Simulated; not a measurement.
# Mg2O2I2, PBE: a self-consistent calculation at fixed positions

Program: an electronic-structure code (development build), plane waves with its own PAW datasets. The cell is a known structure type with other elements put in, then strained and with its atoms displaced. It was generated, and needn't be a real material.

## Input

Lengths are in Å, energies in eV and positions fractional. Keys for the starting density, mixing and convergence are left out.

```yaml
crystal:
  lattice:
    - [3.978012, -0.086771, -0.017174]
    - [-0.086771, 3.794838, 0.042175]
    - [-0.037821, 0.092878, 8.732599]
  atoms:
    - { symbol: Mg, position: [0.917237, 0.47259, 0.145676] }
    - { symbol: Mg, position: [0.534542, 0.954699, 0.884711] }
    - { symbol: O, position: [0.909023, 0.968448, 0.001559] }
    - { symbol: O, position: [0.506239, 0.531288, 0.005965] }
    - { symbol: I, position: [0.099041, 0.551386, 0.698288] }
    - { symbol: I, position: [0.458247, 0.005657, 0.326309] }
kpoints:
  mp_grid: { grid: [5, 5, 2], shift: [0.0, 0.5, 0.0] }
magnetization:
  spin_polarized: false
scf:
  occupations: { method: fermi_dirac }
  lower_state_search: "off"
hamiltonian:
  pseudopotentials: { kind: paw }
  xc: pbe
basis:
  ecutwfc: 420
```

## Result

- Free energy: -20008.8153 eV per cell, -3334.8026 eV per atom (its zero depends on the PAW datasets)
- Energy extrapolated to zero smearing: -20008.7058 eV per cell
- Valence electrons: 66
- k-points at the start of the run: 26
- Spin: not polarised

Electrons near each atom are the smooth valence density's integral over a sphere (radii in Å: Mg 1.40, O 0.95, I 1.40). The spheres may overlap, only waves up to 11 Å⁻¹ are summed, and the values aren't ionic charges.

| Atom | Electrons |
|---|---|
| Mg 1 | 8.91 |
| Mg 2 | 9.70 |
| O 3 | 5.55 |
| O 4 | 5.53 |
| I 5 | 15.05 |
| I 6 | 15.08 |

Long-wave Fourier components of the smooth valence density, as its integral over the cell times exp(-iG·r), in electrons:

| h k l | d, Å | Re | Im |
|---|---|---|---|
| 0 0 1 | 8.731 | 12.1 | -0.54 |
| 0 0 2 | 4.365 | -8.13 | 2.49 |
| 1 0 0 | 3.975 | -3.65 | -1.81 |
| 0 1 0 | 3.791 | 0.47 | 6.27 |
| 1 0 -1 | 3.628 | -5.89 | 0.93 |
| 1 0 1 | 3.607 | 5.55 | 19.1 |
| 0 1 1 | 3.505 | -7.14 | -7.91 |
| 0 1 -1 | 3.451 | 5.29 | 11.4 |
| 1 0 -2 | 2.951 | -4.50 | 33.2 |
| 1 0 2 | 2.928 | -3.45 | -17.0 |
| 0 0 3 | 2.910 | 16.3 | -1.77 |
| 0 1 2 | 2.893 | 3.45 | 27.0 |
| 0 1 -2 | 2.833 | 5.21 | -26.7 |
| 1 -1 0 | 2.807 | -22.4 | 3.24 |

This state isn't known to be the ground state.
